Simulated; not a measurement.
# Fe2O4H2, r2SCAN with spin-orbit coupling: a self-consistent calculation at fixed positions

Program: an electronic-structure code (development build), plane waves with its own PAW datasets. The cell matches entry 1009073 of the Crystallography Open Database, at 0.996 times its volume per atom.

## Input

Lengths are in Å, energies in eV and positions fractional. Keys for the starting density, mixing and convergence are left out.

```yaml
crystal:
  lattice:
    - [4.930381, 0.0, 0.0]
    - [0.0, 4.426058, 0.0]
    - [0.0, 0.0, 2.989986]
  atoms:
    - { symbol: Fe, position: [0.0, 0.29, 0.0], spin: 4, spin_axis: [0.0, 0.0, 1.0] }
    - { symbol: Fe, position: [0.5, 0.71, 0.5], spin: -4, spin_axis: [0.0, 0.0, 1.0] }
    - { symbol: O, position: [0.35, 0.475, 0.0] }
    - { symbol: O, position: [0.85, 0.525, 0.5] }
    - { symbol: O, position: [0.648, 0.007, 0.0] }
    - { symbol: O, position: [0.148, 0.993, 0.5] }
    - { symbol: H, position: [0.529, 0.22, 0.0] }
    - { symbol: H, position: [0.029, 0.78, 0.5] }
kpoints:
  mp_grid: { grid: [4, 4, 6], shift: [0.5, 0.5, 0.0] }
magnetization:
  noncollinear: true
  spin_orbit: true
scf:
  occupations: { method: fermi_dirac }
hamiltonian:
  pseudopotentials: { kind: paw_fr }
  xc: r2scan
basis:
  ecutwfc: 500
```

## Result

- Free energy: -11276.0297 eV per cell, -1409.5037 eV per atom (its zero depends on the PAW datasets)
- Energy extrapolated to zero smearing: -11276.0294 eV per cell
- Valence electrons: 58
- k-points at the start of the run: 32
- Spin: spinor wavefunctions
- Total spin moment of the cell: about (0.0, 0.0, 0.0) μB

Electrons near each atom are the smooth valence density's integral over a sphere (radii in Å: Fe 1.40, O 0.95, H 0.66). The spheres may overlap, only waves up to 11 Å⁻¹ are summed, and the values aren't ionic charges. The spin moments are the program's own, under a smooth weight round each atom that overlaps its neighbours', so an atom can show some of a neighbour's spin and they needn't add up to the total.

| Atom | Electrons | Spin moment (x, y, z), μB |
|---|---|---|
| Fe 1 | 15.78 | 0.00, 0.00, 3.87 |
| Fe 2 | 15.78 | 0.00, 0.00, -3.87 |
| O 3 | 5.81 | 0.00, 0.00, -0.22 |
| O 4 | 5.81 | 0.00, 0.00, 0.22 |
| O 5 | 5.80 | 0.00, 0.00, -0.18 |
| O 6 | 5.80 | 0.00, 0.00, 0.18 |
| H 7 | 0.82 | 0.00, 0.00, -0.05 |
| H 8 | 0.82 | 0.00, 0.00, 0.05 |

Long-wave Fourier components of the smooth valence density, as its integral over the cell times exp(-iG·r), in electrons:

| h k l | d, Å | Re | Im |
|---|---|---|---|
| 0 1 0 | 4.426 | -6.08 | 0.00 |
| 1 1 0 | 3.294 | -0.66 | -20.5 |
| 1 -1 0 | 3.294 | 0.66 | 20.5 |
| 1 0 1 | 2.557 | 9.95 | 0.04 |
| 1 0 -1 | 2.557 | 9.95 | 0.04 |
| 0 1 1 | 2.478 | 0.00 | -21.6 |
| 0 1 -1 | 2.478 | 0.00 | -21.6 |
| 2 0 0 | 2.465 | 16.0 | -0.32 |
| 1 1 1 | 2.214 | -4.79 | 11.1 |
| 1 1 -1 | 2.214 | -4.79 | 11.1 |
| 1 -1 1 | 2.214 | -4.79 | 11.1 |
| 1 -1 -1 | 2.214 | -4.79 | 11.1 |
| 0 2 0 | 2.213 | -3.14 | 0.00 |
| 2 1 0 | 2.154 | -4.19 | -12.8 |

This state isn't known to be the ground state.
